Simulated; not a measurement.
# SbYb, PBE: a self-consistent calculation at fixed positions

Program: an electronic-structure code (development build), plane waves with its own PAW datasets. The system is an isolated atom, molecule or cluster in a periodic box.

## Input

Lengths are in Å, energies in eV and positions fractional. Keys for the starting density, mixing and convergence are left out.

```yaml
crystal:
  lattice:
    - [11.589773, 0.0, 0.0]
    - [0.0, 10.641758, 0.0]
    - [0.0, 0.0, 9.026676]
  atoms:
    - { symbol: Sb, position: [0.40479, 0.800253, 0.177244] }
    - { symbol: Yb, position: [0.244374, 0.555709, 0.917813] }
kpoints:
  mp_grid: { grid: [1, 1, 1], shift: [0.0, 0.0, 0.0] }
magnetization:
  spin_polarized: false
scf:
  occupations: { method: fermi_dirac }
  lower_state_search: "off"
hamiltonian:
  pseudopotentials: { kind: paw }
  xc: pbe
basis:
  ecutwfc: 420
```

## Result

- Free energy: -20275.1095 eV per cell, -10137.5548 eV per atom (its zero depends on the PAW datasets)
- Energy extrapolated to zero smearing: -20274.8991 eV per cell
- Valence electrons: 39
- k-points at the start of the run: 1
- Spin: not polarised

Electrons near each atom are the smooth valence density's integral over a sphere (radii in Å: Sb 1.40, Yb 1.40). The spheres may overlap, only waves up to 11 Å⁻¹ are summed, and the values aren't ionic charges.

| Atom | Electrons |
|---|---|
| Sb 1 | 12.84 |
| Yb 2 | 21.90 |

Long-wave Fourier components of the smooth valence density, as its integral over the cell times exp(-iG·r), in electrons:

| h k l | d, Å | Re | Im |
|---|---|---|---|
| 1 0 0 | 11.590 | -11.2 | -31.1 |
| 0 1 0 | 10.642 | -16.9 | 21.6 |
| 0 0 1 | 9.027 | 25.8 | -1.65 |
| 1 1 0 | 7.839 | 10.8 | 7.70 |
| 1 -1 0 | 7.839 | -19.2 | 28.9 |
| 1 0 1 | 7.122 | -0.44 | -11.9 |
| 1 0 -1 | 7.122 | -8.16 | -32.7 |
| 0 1 1 | 6.884 | -8.05 | -1.55 |
| 0 1 -1 | 6.884 | -23.6 | 25.8 |
| 1 1 1 | 5.918 | -13.6 | 11.8 |
| 1 1 -1 | 5.918 | 28.2 | 12.0 |
| 1 -1 1 | 5.918 | -14.0 | 25.6 |
| 1 -1 -1 | 5.918 | -8.80 | 15.3 |
| 2 0 0 | 5.795 | -16.3 | 10.4 |

This state isn't known to be the ground state.
